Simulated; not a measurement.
# RbBi2O4I, LDA: a self-consistent calculation at fixed positions

Program: an electronic-structure code (development build), plane waves with its own PAW datasets. The cell is a known structure type with other elements put in, then strained and with its atoms displaced. It was generated, and needn't be a real material.

## Input

Lengths are in Å, energies in eV and positions fractional. Keys for the starting density, mixing and convergence are left out.

```yaml
crystal:
  lattice:
    - [4.00137, 0.008143, 0.008508]
    - [0.008143, 4.000193, 0.003713]
    - [0.020533, 0.008962, 9.644289]
  atoms:
    - { symbol: Rb, position: [0.96314, 0.002938, 0.997748] }
    - { symbol: Bi, position: [0.54402, 0.429375, 0.753378] }
    - { symbol: Bi, position: [0.491985, 0.530893, 0.255337] }
    - { symbol: O, position: [0.491318, 0.976052, 0.858896] }
    - { symbol: O, position: [0.005411, 0.458413, 0.850124] }
    - { symbol: O, position: [0.448843, 0.988627, 0.143179] }
    - { symbol: O, position: [0.027168, 0.511229, 0.13612] }
    - { symbol: I, position: [0.97218, 0.044162, 0.464251] }
kpoints:
  mp_grid: { grid: [5, 5, 2], shift: [0.0, 0.0, 0.5] }
magnetization:
  spin_polarized: false
scf:
  occupations: { method: fermi_dirac }
  lower_state_search: "off"
hamiltonian:
  pseudopotentials: { kind: paw }
  xc: lda
basis:
  ecutwfc: 420
```

## Result

- Free energy: -36913.4582 eV per cell, -4614.1823 eV per atom (its zero depends on the PAW datasets)
- Energy extrapolated to zero smearing: -36913.3174 eV per cell
- Valence electrons: 80
- k-points at the start of the run: 25
- Spin: not polarised

Electrons near each atom are the smooth valence density's integral over a sphere (radii in Å: Rb 1.40, Bi 1.40, O 0.95, I 1.40). The spheres may overlap, only waves up to 11 Å⁻¹ are summed, and the values aren't ionic charges.

| Atom | Electrons |
|---|---|
| Rb 1 | 7.78 |
| Bi 2 | 12.84 |
| Bi 3 | 12.73 |
| O 4 | 5.56 |
| O 5 | 5.58 |
| O 6 | 5.52 |
| O 7 | 5.50 |
| I 8 | 15.08 |

Long-wave Fourier components of the smooth valence density, as its integral over the cell times exp(-iG·r), in electrons:

| h k l | d, Å | Re | Im |
|---|---|---|---|
| 0 0 1 | 9.644 | 7.13 | -3.18 |
| 0 0 2 | 4.822 | -8.28 | 7.15 |
| 1 0 0 | 4.001 | -1.50 | 2.73 |
| 0 1 0 | 4.000 | -0.95 | -5.68 |
| 1 0 1 | 3.701 | -9.97 | -4.54 |
| 0 1 1 | 3.697 | 0.68 | 1.16 |
| 0 1 -1 | 3.692 | -11.5 | 5.07 |
| 1 0 -1 | 3.690 | -1.79 | -0.54 |
| 0 0 3 | 3.215 | -20.0 | -7.45 |
| 1 0 2 | 3.086 | 26.4 | 4.74 |
| 0 1 2 | 3.082 | 30.8 | 3.31 |
| 0 1 -2 | 3.076 | 26.1 | -4.53 |
| 1 0 -2 | 3.073 | 31.6 | -1.99 |
| 1 1 0 | 2.835 | 11.4 | -2.45 |

This state isn't known to be the ground state.
